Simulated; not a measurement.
# BSi2Ni6, r2SCAN: a self-consistent calculation at fixed positions

Program: an electronic-structure code (development build), plane waves with its own PAW datasets. The cell is a crystal's, with a point defect. It was generated, and needn't be a real material.

## Input

Lengths are in Å, energies in eV and positions fractional. Keys for the starting density, mixing and convergence are left out.

```yaml
crystal:
  lattice:
    - [5.782465, -0.061656, 0.256634]
    - [-2.944629, 5.590211, -0.097782]
    - [0.121696, 0.01672, 2.907562]
  atoms:
    - { symbol: B, position: [0.050941, 0.029467, 0.555477] }
    - { symbol: Si, position: [0.301343, 0.657363, 0.066002] }
    - { symbol: Ni, position: [0.699413, 0.391466, 0.002574] }
    - { symbol: Ni, position: [0.622188, 0.028306, 0.592345] }
    - { symbol: Ni, position: [0.346813, 0.352797, 0.482475] }
    - { symbol: Ni, position: [0.044196, 0.627751, 0.591488] }
    - { symbol: Ni, position: [0.225195, 0.947446, 0.994592] }
    - { symbol: Ni, position: [0.723328, 0.764755, 0.040121] }
    - { symbol: Si, position: [0.969605, 0.220838, 0.984124] }
kpoints:
  mp_grid: { grid: [4, 3, 6], shift: [0.5, 0.5, 0.5] }
magnetization:
  spin_polarized: false
scf:
  occupations: { method: fermi_dirac }
  lower_state_search: "off"
hamiltonian:
  pseudopotentials: { kind: paw }
  xc: r2scan
basis:
  ecutwfc: 500
```

## Result

- Free energy: -36505.0532 eV per cell, -4056.1170 eV per atom (its zero depends on the PAW datasets)
- Energy extrapolated to zero smearing: -36504.9560 eV per cell
- Valence electrons: 119
- k-points at the start of the run: 36
- Spin: not polarised

Electrons near each atom are the smooth valence density's integral over a sphere (radii in Å: B 1.15, Si 1.40, Ni 1.38). The spheres may overlap, only waves up to 11 Å⁻¹ are summed, and the values aren't ionic charges.

| Atom | Electrons |
|---|---|
| B 1 | 3.33 |
| Si 2 | 4.75 |
| Ni 3 | 18.11 |
| Ni 4 | 18.04 |
| Ni 5 | 18.12 |
| Ni 6 | 18.73 |
| Ni 7 | 18.59 |
| Ni 8 | 18.02 |
| Si 9 | 4.23 |

Long-wave Fourier components of the smooth valence density, as its integral over the cell times exp(-iG·r), in electrons:

| h k l | d, Å | Re | Im |
|---|---|---|---|
| 0 1 0 | 5.558 | 0.49 | 6.31 |
| 1 -1 0 | 5.163 | -3.63 | -21.1 |
| 1 0 0 | 5.075 | -6.73 | 6.22 |
| 1 -2 0 | 3.147 | -6.50 | 12.1 |
| 1 1 0 | 3.088 | -11.7 | 14.4 |
| 0 0 1 | 2.899 | 4.64 | 10.3 |
| 2 -1 0 | 2.883 | -21.1 | -15.2 |
| 0 2 0 | 2.779 | 8.33 | 16.6 |
| 1 0 1 | 2.611 | -0.51 | 21.1 |
| 1 -1 1 | 2.609 | 9.96 | -36.6 |
| 0 1 1 | 2.584 | 5.05 | 16.4 |
| 2 -2 0 | 2.581 | 13.7 | 18.3 |
| 0 1 -1 | 2.557 | 8.13 | 8.89 |
| 2 0 0 | 2.537 | -26.3 | -22.9 |

This state isn't known to be the ground state.
